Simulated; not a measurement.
# O4Se2, a composed functional: a self-consistent calculation at fixed positions

Program: an electronic-structure code (development build), plane waves with its own PAW datasets. The cell is a known structure type with other elements put in, then strained and with its atoms displaced. It was generated, and needn't be a real material.

## Input

Lengths are in Å, energies in eV and positions fractional. Keys for the starting density, mixing and convergence are left out.

```yaml
crystal:
  lattice:
    - [3.76557, -0.01857, 0.02366]
    - [-0.01857, 3.708031, -0.024576]
    - [0.036101, -0.037499, 5.66382]
  atoms:
    - { symbol: O, position: [0.078213, 0.994798, 0.988966] }
    - { symbol: O, position: [0.499084, 0.528894, 0.001644] }
    - { symbol: Se, position: [0.521021, 0.942706, 0.710333] }
    - { symbol: Se, position: [0.005172, 0.47779, 0.305107] }
    - { symbol: O, position: [0.518178, 0.040301, 0.289831] }
    - { symbol: O, position: [0.989658, 0.51885, 0.741559] }
kpoints:
  mp_grid: { grid: [5, 5, 3], shift: [0.0, 0.0, 0.0] }
magnetization:
  spin_polarized: false
scf:
  occupations: { method: tetrahedron }
  lower_state_search: "off"
hamiltonian:
  pseudopotentials: { kind: paw }
  xc: { exchange: { rpw86: 0.8, b88: 0.2 }, correlation: lyp }
basis:
  ecutwfc: 420
```

## Result

- Free energy: -13272.2919 eV per cell, -2212.0486 eV per atom (its zero depends on the PAW datasets)
- Valence electrons: 56
- k-points at the start of the run: 38
- Spin: not polarised

Electrons near each atom are the smooth valence density's integral over a sphere (radii in Å: O 0.95, Se 1.40). The spheres may overlap, only waves up to 11 Å⁻¹ are summed, and the values aren't ionic charges.

| Atom | Electrons |
|---|---|
| O 1 | 5.31 |
| O 2 | 5.32 |
| Se 3 | 14.37 |
| Se 4 | 14.29 |
| O 5 | 5.32 |
| O 6 | 5.31 |

Long-wave Fourier components of the smooth valence density, as its integral over the cell times exp(-iG·r), in electrons:

| h k l | d, Å | Re | Im |
|---|---|---|---|
| 0 0 1 | 5.663 | 1.30 | 0.85 |
| 1 0 0 | 3.765 | -0.46 | -0.24 |
| 0 1 0 | 3.708 | -0.69 | 2.91 |
| 1 0 1 | 3.154 | -2.10 | -14.2 |
| 0 1 -1 | 3.121 | 7.11 | -11.0 |
| 1 0 -1 | 3.117 | 0.66 | 9.16 |
| 0 1 1 | 3.083 | -6.30 | 12.4 |
| 0 0 2 | 2.832 | -16.4 | 3.70 |
| 1 -1 0 | 2.655 | -18.9 | 3.81 |
| 1 1 0 | 2.629 | -19.5 | -4.02 |
| 1 -1 1 | 2.421 | 10.6 | -1.85 |
| 1 -1 -1 | 2.387 | 15.3 | -3.29 |
| 1 1 -1 | 2.385 | 10.9 | -1.52 |
| 1 1 1 | 2.384 | 15.4 | -1.90 |

This state isn't known to be the ground state.
